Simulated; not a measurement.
# PBrCa2, PBE: a self-consistent calculation at fixed positions

Program: an electronic-structure code (development build), plane waves with its own PAW datasets. The cell is a known structure type with other elements put in, then strained and with its atoms displaced. It was generated, and needn't be a real material.

## Input

Lengths are in Å, energies in eV and positions fractional. Keys for the starting density, mixing and convergence are left out.

```yaml
crystal:
  lattice:
    - [2.082488, 3.471999, 0.030545]
    - [-2.088497, 3.475468, -0.005135]
    - [-2.026203, 1.184433, 6.797072]
  atoms:
    - { symbol: P, position: [0.491135, 0.977691, 0.516702] }
    - { symbol: Br, position: [0.028827, 0.963225, 0.995708] }
    - { symbol: Ca, position: [0.273072, 0.496643, 0.705539] }
    - { symbol: Ca, position: [0.81627, 0.532401, 0.281213] }
kpoints:
  mp_grid: { grid: [5, 5, 3], shift: [0.5, 0.0, 0.0] }
magnetization:
  spin_polarized: false
scf:
  occupations: { method: fermi_dirac }
  lower_state_search: "off"
hamiltonian:
  pseudopotentials: { kind: paw }
  xc: pbe
basis:
  ecutwfc: 420
```

## Result

- Free energy: -7178.2666 eV per cell, -1794.5666 eV per atom (its zero depends on the PAW datasets)
- Energy extrapolated to zero smearing: -7178.2665 eV per cell
- Valence electrons: 32
- k-points at the start of the run: 38
- Spin: not polarised

Electrons near each atom are the smooth valence density's integral over a sphere (radii in Å: P 1.39, Br 1.40, Ca 1.40). The spheres may overlap, only waves up to 11 Å⁻¹ are summed, and the values aren't ionic charges.

| Atom | Electrons |
|---|---|
| P 1 | 4.66 |
| Br 2 | 6.17 |
| Ca 3 | 8.62 |
| Ca 4 | 8.54 |

Long-wave Fourier components of the smooth valence density, as the integral over the cell of the density times exp(-iG·r), in electrons:

| h k l | d, Å | Re | Im |
|---|---|---|---|
| 0 0 1 | 6.810 | -2.60 | 0.47 |
| 1 0 0 | 3.531 | 2.73 | -1.33 |
| 0 1 1 | 3.518 | 5.37 | 0.64 |
| 1 1 0 | 3.420 | -1.70 | 0.80 |
| 0 0 2 | 3.405 | -5.09 | -1.25 |
| 0 1 0 | 3.389 | -6.40 | 2.30 |
| 1 0 -1 | 3.353 | -5.83 | 3.55 |
| 1 1 1 | 3.296 | -4.48 | 3.99 |
| 1 0 1 | 2.954 | 14.7 | -2.95 |
| 0 1 2 | 2.916 | 13.5 | 0.57 |
| 1 1 -1 | 2.863 | 14.1 | -3.72 |
| 0 1 -1 | 2.707 | 2.20 | 0.01 |
| 1 0 -2 | 2.665 | 4.08 | -2.03 |
| 1 1 2 | 2.656 | 7.38 | -1.67 |

This state isn't known to be the ground state.
